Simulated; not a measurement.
# Ca2Re2O8, a composed functional: a self-consistent calculation at fixed positions

Program: an electronic-structure code (development build), plane waves with its own PAW datasets. The cell is a known structure type with other elements put in, at an estimated volume. It was generated, and needn't be a real material.

## Input

Lengths are in Å, energies in eV and positions fractional. Keys for the starting density, mixing and convergence are left out.

```yaml
crystal:
  lattice:
    - [0.0, 5.209188, 0.0]
    - [5.209188, 0.0, 0.0]
    - [2.604594, 2.604594, -5.698485]
  atoms:
    - { symbol: Ca, position: [0.875, 0.625, 0.75] }
    - { symbol: Ca, position: [0.125, 0.375, 0.25] }
    - { symbol: Re, position: [0.375, 0.125, 0.75] }
    - { symbol: Re, position: [0.625, 0.875, 0.25] }
    - { symbol: O, position: [0.2158, 0.3579, 0.5822] }
    - { symbol: O, position: [0.8579, 0.202, 0.0822] }
    - { symbol: O, position: [0.702, 0.0599, 0.5822] }
    - { symbol: O, position: [0.5599, 0.7158, 0.0822] }
    - { symbol: O, position: [0.7842, 0.6421, 0.4178] }
    - { symbol: O, position: [0.1421, 0.798, 0.9178] }
    - { symbol: O, position: [0.298, 0.9401, 0.4178] }
    - { symbol: O, position: [0.4401, 0.2842, 0.9178] }
kpoints:
  mp_grid: { grid: [4, 4, 3], shift: [0.0, 0.0, 0.5] }
magnetization:
  spin_polarized: false
scf:
  occupations: { method: methfessel_paxton, width: 0.0514 }
  lower_state_search: "off"
hamiltonian:
  pseudopotentials: { kind: paw }
  xc: { exchange: pbe, correlation: pbe }
basis:
  ecutwfc: 420
```

## Result

- Free energy: -29914.8515 eV per cell, -2492.9043 eV per atom (its zero depends on the PAW datasets)
- Energy extrapolated to zero smearing: -29914.8507 eV per cell
- Valence electrons: 98
- k-points at the start of the run: 26
- Spin: not polarised

Electrons near each atom are the smooth valence density's integral over a sphere (radii in Å: Ca 1.40, Re 1.40, O 0.95). The spheres may overlap, only waves up to 11 Å⁻¹ are summed, and the values aren't ionic charges.

| Atom | Electrons |
|---|---|
| Ca 1 | 8.50 |
| Ca 2 | 8.50 |
| Re 3 | 15.35 |
| Re 4 | 15.35 |
| O 5 | 5.79 |
| O 6 | 5.79 |
| O 7 | 5.79 |
| O 8 | 5.79 |
| O 9 | 5.79 |
| O 10 | 5.79 |
| O 11 | 5.79 |
| O 12 | 5.79 |

Long-wave Fourier components of the smooth valence density, as its integral over the cell times exp(-iG·r), in electrons:

| h k l | d, Å | Re | Im |
|---|---|---|---|
| 0 1 0 | 4.738 | 9.39 | 0.00 |
| 0 1 1 | 4.738 | 9.39 | 0.00 |
| 1 0 0 | 4.738 | -9.39 | 0.00 |
| 1 0 1 | 4.738 | 9.39 | 0.00 |
| 1 1 0 | 3.094 | -28.5 | 0.00 |
| 1 1 2 | 3.094 | 28.5 | 0.00 |
| 1 -1 1 | 3.094 | 28.5 | 0.00 |
| 1 -1 -1 | 3.094 | -28.5 | 0.00 |
| 0 1 2 | 3.069 | -10.4 | 0.00 |
| 0 1 -1 | 3.069 | -10.4 | 0.00 |
| 1 0 2 | 3.069 | 10.4 | 0.00 |
| 1 0 -1 | 3.069 | -10.4 | 0.00 |
| 0 0 2 | 2.849 | -8.20 | 0.00 |
| 0 2 1 | 2.605 | 2.85 | 0.00 |

This state isn't known to be the ground state.
